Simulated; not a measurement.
# La2GeMgO6, r2SCAN: a self-consistent calculation at fixed positions

Program: an electronic-structure code (development build), plane waves with its own PAW datasets. The cell matches entry 7117794 of the Crystallography Open Database, at 0.993 times its volume per atom.

## Input

Lengths are in Å, energies in eV and positions fractional. Keys for the starting density, mixing and convergence are left out.

```yaml
crystal:
  lattice:
    - [2.749543, 1.587448, 4.432358]
    - [-2.749543, 1.587448, 4.432358]
    - [0.0, -3.174895, 4.432358]
  atoms:
    - { symbol: La, position: [0.752, 0.752, 0.752] }
    - { symbol: Ge, position: [0.503, 0.503, 0.503] }
    - { symbol: Mg, position: [0.0, 0.0, 0.0] }
    - { symbol: O, position: [0.69, 0.255, 0.789] }
    - { symbol: O, position: [0.789, 0.69, 0.255] }
    - { symbol: O, position: [0.255, 0.789, 0.69] }
    - { symbol: O, position: [0.208, 0.324, 0.735] }
    - { symbol: O, position: [0.735, 0.208, 0.324] }
    - { symbol: O, position: [0.324, 0.735, 0.208] }
    - { symbol: La, position: [0.248, 0.248, 0.248] }
kpoints:
  mp_grid: { grid: [4, 4, 4], shift: [0.5, 0.5, 0.5] }
magnetization:
  spin_polarized: false
scf:
  occupations: { method: fermi_dirac }
  lower_state_search: "off"
hamiltonian:
  pseudopotentials: { kind: paw }
  xc: r2scan
basis:
  ecutwfc: 500
```

## Result

- Free energy: -22185.5489 eV per cell, -2218.5549 eV per atom (its zero depends on the PAW datasets)
- Energy extrapolated to zero smearing: -22185.5489 eV per cell
- Valence electrons: 82
- k-points at the start of the run: 12
- Spin: not polarised

Electrons near each atom are the smooth valence density's integral over a sphere (radii in Å: La 1.40, Ge 1.40, Mg 1.40, O 0.95). The spheres may overlap, only waves up to 11 Å⁻¹ are summed, and the values aren't ionic charges.

| Atom | Electrons |
|---|---|
| La 1 | 8.15 |
| Ge 2 | 15.05 |
| Mg 3 | 9.86 |
| O 4 | 5.82 |
| O 5 | 5.82 |
| O 6 | 5.82 |
| O 7 | 5.81 |
| O 8 | 5.81 |
| O 9 | 5.81 |
| La 10 | 8.11 |

Long-wave Fourier components of the smooth valence density, as its integral over the cell times exp(-iG·r), in electrons:

| h k l | d, Å | Re | Im |
|---|---|---|---|
| 0 0 1 | 4.484 | -5.26 | 0.42 |
| 0 1 0 | 4.484 | -5.26 | 0.42 |
| 1 0 0 | 4.484 | -5.26 | 0.42 |
| 1 1 1 | 4.432 | -6.87 | 0.62 |
| 1 0 1 | 3.872 | 16.5 | 0.23 |
| 1 1 0 | 3.872 | 16.5 | 0.23 |
| 0 1 1 | 3.872 | 16.5 | 0.23 |
| 0 1 -1 | 2.749 | 13.3 | 0.75 |
| 1 0 -1 | 2.749 | 13.3 | -0.75 |
| 1 -1 0 | 2.749 | 13.3 | 0.75 |
| 1 1 2 | 2.726 | 15.2 | -0.14 |
| 2 1 1 | 2.726 | 15.2 | -0.14 |
| 1 2 1 | 2.726 | 15.2 | -0.14 |
| 1 1 -1 | 2.344 | -0.84 | -0.47 |

This state isn't known to be the ground state.
